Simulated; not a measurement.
# Ni5Cd, a composed functional: a self-consistent calculation at fixed positions

Program: an electronic-structure code (development build), plane waves with its own PAW datasets. The cell is a known structure type with other elements put in, at an estimated volume. It was generated, and needn't be a real material.

## Input

Lengths are in Å, energies in eV and positions fractional. Keys for the starting density, mixing and convergence are left out.

```yaml
crystal:
  lattice:
    - [2.385313, 4.131479, 0.0]
    - [-2.385313, 4.131479, 0.0]
    - [0.0, 0.0, 3.811653]
  atoms:
    - { symbol: Ni, position: [0.3333, 0.3334, 0.0] }
    - { symbol: Ni, position: [0.6666, 0.6667, 0.0] }
    - { symbol: Cd, position: [0.0, 0.0, 0.0] }
    - { symbol: Ni, position: [0.5, 0.5, 0.5] }
    - { symbol: Ni, position: [0.5, 0.0, 0.5] }
    - { symbol: Ni, position: [0.0, 0.5, 0.5] }
kpoints:
  mp_grid: { grid: [4, 4, 5], shift: [0.0, 0.0, 0.5] }
magnetization:
  spin_polarized: false
scf:
  occupations: { method: fermi_dirac }
  lower_state_search: "off"
hamiltonian:
  pseudopotentials: { kind: paw }
  xc: { exchange: r2scan, correlation: pbe }
basis:
  ecutwfc: 500
```

## Result

- Free energy: -37490.1052 eV per cell, -6248.3509 eV per atom (its zero depends on the PAW datasets)
- Energy extrapolated to zero smearing: -37489.9527 eV per cell
- Valence electrons: 110
- k-points at the start of the run: 21
- Spin: not polarised

Electrons near each atom are the smooth valence density's integral over a sphere (radii in Å: Ni 1.38, Cd 1.40). The spheres may overlap, only waves up to 11 Å⁻¹ are summed, and the values aren't ionic charges.

| Atom | Electrons |
|---|---|
| Ni 1 | 17.92 |
| Ni 2 | 17.92 |
| Cd 3 | 18.78 |
| Ni 4 | 17.93 |
| Ni 5 | 17.93 |
| Ni 6 | 17.93 |

Long-wave Fourier components of the smooth valence density, as its integral over the cell times exp(-iG·r), in electrons:

| h k l | d, Å | Re | Im |
|---|---|---|---|
| 0 1 0 | 4.131 | -14.8 | 0.00 |
| 1 0 0 | 4.131 | -14.8 | 0.00 |
| 1 1 0 | 4.131 | -14.8 | 0.00 |
| 0 0 1 | 3.812 | 0.39 | 0.00 |
| 0 1 1 | 2.801 | 12.8 | 0.00 |
| 0 1 -1 | 2.801 | 12.8 | 0.00 |
| 1 0 1 | 2.801 | 12.8 | 0.00 |
| 1 0 -1 | 2.801 | 12.8 | 0.00 |
| 1 1 1 | 2.801 | 12.8 | 0.00 |
| 1 1 -1 | 2.801 | 12.8 | 0.00 |
| 1 -1 0 | 2.385 | 23.1 | 0.02 |
| 1 2 0 | 2.385 | 23.1 | -0.01 |
| 2 1 0 | 2.385 | 23.1 | 0.01 |
| 0 2 0 | 2.066 | 31.1 | 0.01 |

This state isn't known to be the ground state.
